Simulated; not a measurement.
# MoO3Ca, PBE +U: a self-consistent calculation at fixed positions

Program: an electronic-structure code (development build), plane waves with its own PAW datasets. The cell is a known structure type with other elements put in, at an estimated volume. It was generated, and needn't be a real material.

## Input

Lengths are in Å, energies in eV and positions fractional. Keys for the starting density, mixing and convergence are left out.

```yaml
crystal:
  lattice:
    - [4.00618722, 0.0, 0.0]
    - [0.0, 4.00618722, 0.0]
    - [0.0, 0.0, 4.00618722]
  atoms:
    - { symbol: Mo, position: [0.0, 0.0, 0.0], spin: 2.0 }
    - { symbol: O, position: [0.5, 0.0, 0.0] }
    - { symbol: O, position: [0.0, 0.5, 0.0] }
    - { symbol: O, position: [0.0, 0.0, 0.5] }
    - { symbol: Ca, position: [0.5, 0.5, 0.5] }
kpoints:
  mp_grid: { grid: [5, 5, 5], shift: [0.0, 0.0, 0.0] }
magnetization:
  spin_polarized: true
scf:
  occupations: { method: fermi_dirac }
hamiltonian:
  pseudopotentials: { kind: paw }
  xc: pbe
  hubbard:
    projectors: all-electron-ortho-atomic
    sites: [{ species: Mo, l: d, u_eff: 1.07 }]
basis:
  ecutwfc: 420
```

## Result

- Free energy: -8478.0112 eV per cell, -1695.6022 eV per atom (its zero depends on the PAW datasets)
- Energy extrapolated to zero smearing: -8477.9893 eV per cell
- Valence electrons: 42
- k-points at the start of the run: 10
- Spin: collinear, with every site's spin moment under 0.01 μB

Electrons near each atom are the smooth valence density's integral over a sphere (radii in Å: Mo 1.40, O 0.95, Ca 1.40). The spheres may overlap, only waves up to 11 Å⁻¹ are summed, and the values aren't ionic charges.

| Atom | Electrons |
|---|---|
| Mo 1 | 13.28 |
| O 2 | 5.72 |
| O 3 | 5.72 |
| O 4 | 5.72 |
| Ca 5 | 8.28 |

Eigenvalues of the Hubbard occupation matrices (spin up; spin down):

- Mo 1 4d: 0.33 0.33 0.53 0.53 0.53; 0.33 0.33 0.53 0.53 0.53

Long-wave Fourier components of the smooth valence density, as the integral over the cell of the density times exp(-iG·r), in electrons:

| h k l | d, Å | Re | Im |
|---|---|---|---|
| 0 0 1 | 4.006 | 8.00 | 0.00 |
| 0 1 0 | 4.006 | 8.00 | 0.00 |
| 1 0 0 | 4.006 | 8.00 | 0.00 |
| 0 1 1 | 2.833 | 8.13 | 0.00 |
| 0 1 -1 | 2.833 | 8.13 | 0.00 |
| 1 0 1 | 2.833 | 8.13 | 0.00 |
| 1 0 -1 | 2.833 | 8.13 | 0.00 |
| 1 1 0 | 2.833 | 8.13 | 0.00 |
| 1 -1 0 | 2.833 | 8.13 | 0.00 |
| 1 1 1 | 2.313 | -9.62 | 0.00 |
| 1 1 -1 | 2.313 | -9.62 | 0.00 |
| 1 -1 1 | 2.313 | -9.62 | 0.00 |
| 1 -1 -1 | 2.313 | -9.62 | 0.00 |
| 0 0 2 | 2.003 | 17.0 | 0.00 |

This state isn't known to be the ground state.
